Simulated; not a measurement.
# Ba2BiSbO6, a composed functional: a self-consistent calculation at fixed positions

Program: an electronic-structure code (development build), plane waves with its own PAW datasets. The cell is strained, with displaced atoms. It was generated, and needn't be a real material.

## Input

Lengths are in Å, energies in eV and positions fractional. Keys for the starting density, mixing and convergence are left out.

```yaml
crystal:
  lattice:
    - [3.014465, 1.731411, 4.913391]
    - [-3.009505, 1.739214, 4.907573]
    - [0.009238, -3.481144, 4.914215]
  atoms:
    - { symbol: Ba, position: [0.254985, 0.266781, 0.25185] }
    - { symbol: Ba, position: [0.757121, 0.747984, 0.737161] }
    - { symbol: Bi, position: [0.013336, 0.980422, 0.00662] }
    - { symbol: Sb, position: [0.49879, 0.514187, 0.498299] }
    - { symbol: O, position: [0.774616, 0.699802, 0.271303] }
    - { symbol: O, position: [0.286981, 0.768972, 0.69196] }
    - { symbol: O, position: [0.704112, 0.264669, 0.76271] }
    - { symbol: O, position: [0.248336, 0.283238, 0.737449] }
    - { symbol: O, position: [0.746731, 0.223841, 0.300616] }
    - { symbol: O, position: [0.289571, 0.742849, 0.241547] }
kpoints:
  mp_grid: { grid: [4, 4, 4], shift: [0.5, 0.5, 0.0] }
magnetization:
  spin_polarized: false
scf:
  occupations: { method: gaussian, width: 0.0414 }
  lower_state_search: "off"
hamiltonian:
  pseudopotentials: { kind: paw }
  xc:
    exchange: { pbe: { weight: 1.0, kappa: 0.632, mu: 0.2348 } }
    correlation: pbe
basis:
  ecutwfc: 420
```

## Result

- Free energy: -34234.8855 eV per cell, -3423.4886 eV per atom (its zero depends on the PAW datasets)
- Energy extrapolated to zero smearing: -34234.8855 eV per cell
- Valence electrons: 86
- k-points at the start of the run: 32
- Spin: not polarised

Electrons near each atom are the smooth valence density's integral over a sphere (radii in Å: Ba 1.40, Bi 1.40, Sb 1.40, O 0.95). The spheres may overlap, only waves up to 11 Å⁻¹ are summed, and the values aren't ionic charges.

| Atom | Electrons |
|---|---|
| Ba 1 | 7.36 |
| Ba 2 | 7.36 |
| Bi 3 | 12.83 |
| Sb 4 | 13.89 |
| O 5 | 5.73 |
| O 6 | 5.75 |
| O 7 | 5.68 |
| O 8 | 5.67 |
| O 9 | 5.66 |
| O 10 | 5.72 |

Long-wave Fourier components of the smooth valence density, as the integral over the cell of the density times exp(-iG·r), in electrons:

| h k l | d, Å | Re | Im |
|---|---|---|---|
| 0 0 1 | 4.920 | -5.14 | -0.63 |
| 0 1 0 | 4.919 | -3.24 | 2.23 |
| 1 0 0 | 4.914 | -3.77 | -0.96 |
| 1 1 1 | 4.912 | -2.21 | 0.84 |
| 1 0 1 | 4.266 | 20.4 | -3.03 |
| 1 1 0 | 4.255 | 20.3 | -0.23 |
| 0 1 1 | 4.253 | 20.7 | -0.48 |
| 0 1 -1 | 3.015 | 13.8 | -0.75 |
| 1 -1 0 | 3.012 | 14.1 | -0.99 |
| 1 1 2 | 3.011 | 15.0 | -1.05 |
| 2 1 1 | 3.009 | 14.9 | -2.27 |
| 1 0 -1 | 3.008 | 14.9 | 0.90 |
| 1 2 1 | 3.007 | 14.5 | -1.18 |
| 1 -1 1 | 2.572 | 0.36 | -2.17 |

This state isn't known to be the ground state.
